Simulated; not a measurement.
# Y2C2Cd2, PBE with spin-orbit coupling: a self-consistent calculation at fixed positions

Program: an electronic-structure code (development build), plane waves with its own PAW datasets. The cell is a known structure type with other elements put in, then strained and with its atoms displaced. It was generated, and needn't be a real material.

## Input

Lengths are in Å, energies in eV and positions fractional. Keys for the starting density, mixing and convergence are left out.

```yaml
crystal:
  lattice:
    - [-0.003564, 3.463611, -0.000389]
    - [3.1983, -1.735112, -0.003539]
    - [0.493187, 0.000548, -9.249678]
  atoms:
    - { symbol: "Y", position: [0.147539, 0.292891, 0.862974] }
    - { symbol: "Y", position: [0.847203, 0.694563, 0.142973] }
    - { symbol: C, position: [0.434954, 0.851739, 0.967241] }
    - { symbol: C, position: [0.555944, 0.160686, 0.034911] }
    - { symbol: Cd, position: [0.175604, 0.352392, 0.322285] }
    - { symbol: Cd, position: [0.84177, 0.674131, 0.661689] }
kpoints:
  mp_grid: { grid: [6, 6, 2], shift: [0.5, 0.5, 0.5] }
magnetization:
  noncollinear: true
  spin_orbit: true
scf:
  occupations: { method: methfessel_paxton, width: 0.0905 }
hamiltonian:
  pseudopotentials: { kind: paw_fr }
  xc: pbe
basis:
  ecutwfc: 420
```

## Result

- Free energy: -24711.1526 eV per cell, -4118.5254 eV per atom (its zero depends on the PAW datasets)
- Energy extrapolated to zero smearing: -24711.1522 eV per cell
- Valence electrons: 70
- k-points at the start of the run: 36
- Spin: spinor wavefunctions, with every site's spin moment under 0.01 μB

Electrons near each atom are the smooth valence density's integral over a sphere (radii in Å: Y 1.40, C 1.06, Cd 1.40). The spheres may overlap, only waves up to 11 Å⁻¹ are summed, and the values aren't ionic charges.

| Atom | Electrons |
|---|---|
| Y 1 | 9.53 |
| Y 2 | 9.65 |
| C 3 | 4.77 |
| C 4 | 4.80 |
| Cd 5 | 18.95 |
| Cd 6 | 18.84 |

Long-wave Fourier components of the smooth valence density, as its integral over the cell times exp(-iG·r), in electrons:

| h k l | d, Å | Re | Im |
|---|---|---|---|
| 0 0 1 | 9.249 | 1.83 | -1.22 |
| 0 0 2 | 4.625 | -14.7 | -1.78 |
| 0 1 0 | 3.192 | -15.5 | 1.01 |
| 0 0 3 | 3.083 | 21.4 | 4.58 |
| 0 1 1 | 3.069 | -5.74 | 0.49 |
| 1 -1 0 | 3.047 | 15.0 | -0.07 |
| 1 0 0 | 3.042 | 15.2 | -0.76 |
| 0 1 -1 | 2.968 | 20.1 | -4.23 |
| 1 -1 -1 | 2.916 | -19.2 | 0.28 |
| 1 0 1 | 2.912 | -19.9 | 0.00 |
| 1 -1 1 | 2.872 | 7.48 | 0.95 |
| 1 0 -1 | 2.867 | 6.36 | -1.68 |
| 0 1 2 | 2.696 | 34.5 | 0.41 |
| 1 -1 -2 | 2.575 | 15.7 | -0.92 |

This state isn't known to be the ground state.
